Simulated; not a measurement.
# CdRb2SeO6, a composed functional: a self-consistent calculation at fixed positions

Program: an electronic-structure code (development build), plane waves with its own PAW datasets. The cell is a crystal's, with a point defect. It was generated, and needn't be a real material.

## Input

Lengths are in Å, energies in eV and positions fractional. Keys for the starting density, mixing and convergence are left out.

```yaml
crystal:
  lattice:
    - [5.77917, -0.013862, -0.006636]
    - [-2.90159, 5.016882, 0.017322]
    - [-2.901152, 1.695352, 6.570742]
  atoms:
    - { symbol: Cd, position: [0.005276, 0.004907, 0.001203] }
    - { symbol: Rb, position: [0.80333, 0.195185, 0.409035] }
    - { symbol: Rb, position: [0.193848, 0.798355, 0.588938] }
    - { symbol: Se, position: [0.625686, 0.370017, 0.880068] }
    - { symbol: O, position: [0.740869, 0.258933, 0.77274] }
    - { symbol: O, position: [0.743893, 0.715055, 0.780333] }
    - { symbol: O, position: [0.280937, 0.260279, 0.76941] }
    - { symbol: O, position: [0.254772, 0.748673, 0.22409] }
    - { symbol: O, position: [0.715108, 0.750855, 0.219168] }
    - { symbol: O, position: [0.256428, 0.288407, 0.227569] }
kpoints:
  mp_grid: { grid: [4, 4, 3], shift: [0.5, 0.5, 0.0] }
magnetization:
  spin_polarized: false
scf:
  occupations: { method: fermi_dirac }
  lower_state_search: "off"
hamiltonian:
  pseudopotentials: { kind: paw }
  xc: { exchange: { slater: 0.16, pbe: 0.84 }, correlation: lyp }
basis:
  ecutwfc: 420
```

## Result

- Free energy: -23539.2457 eV per cell, -2353.9246 eV per atom (its zero depends on the PAW datasets)
- Energy extrapolated to zero smearing: -23539.0590 eV per cell
- Valence electrons: 90
- k-points at the start of the run: 24
- Spin: not polarised

Electrons near each atom are the smooth valence density's integral over a sphere (radii in Å: Cd 1.40, Rb 1.40, Se 1.40, O 0.95). The spheres may overlap, only waves up to 11 Å⁻¹ are summed, and the values aren't ionic charges.

| Atom | Electrons |
|---|---|
| Cd 1 | 18.60 |
| Rb 2 | 7.44 |
| Rb 3 | 7.45 |
| Se 4 | 16.98 |
| O 5 | 5.76 |
| O 6 | 5.73 |
| O 7 | 5.72 |
| O 8 | 5.24 |
| O 9 | 5.24 |
| O 10 | 5.24 |

Long-wave Fourier components of the smooth valence density, as its integral over the cell times exp(-iG·r), in electrons:

| h k l | d, Å | Re | Im |
|---|---|---|---|
| 0 0 1 | 6.563 | 21.4 | 9.60 |
| 1 -1 -1 | 4.867 | 8.60 | -9.43 |
| 0 1 0 | 4.849 | 8.54 | -10.0 |
| 1 0 0 | 4.843 | 8.54 | 8.85 |
| 0 1 1 | 4.475 | 17.1 | -13.5 |
| 1 -1 0 | 4.461 | 16.6 | -12.5 |
| 1 0 -1 | 4.453 | 16.5 | 12.9 |
| 1 -1 -2 | 3.522 | -4.75 | -0.46 |
| 1 0 1 | 3.508 | -4.83 | 0.40 |
| 0 1 -1 | 3.501 | -4.67 | 0.01 |
| 0 0 2 | 3.281 | -7.54 | 10.7 |
| 0 1 2 | 3.104 | 34.7 | -8.02 |
| 1 0 -2 | 3.091 | 34.6 | 7.92 |
| 1 -1 1 | 3.090 | 34.6 | -8.05 |

This state isn't known to be the ground state.
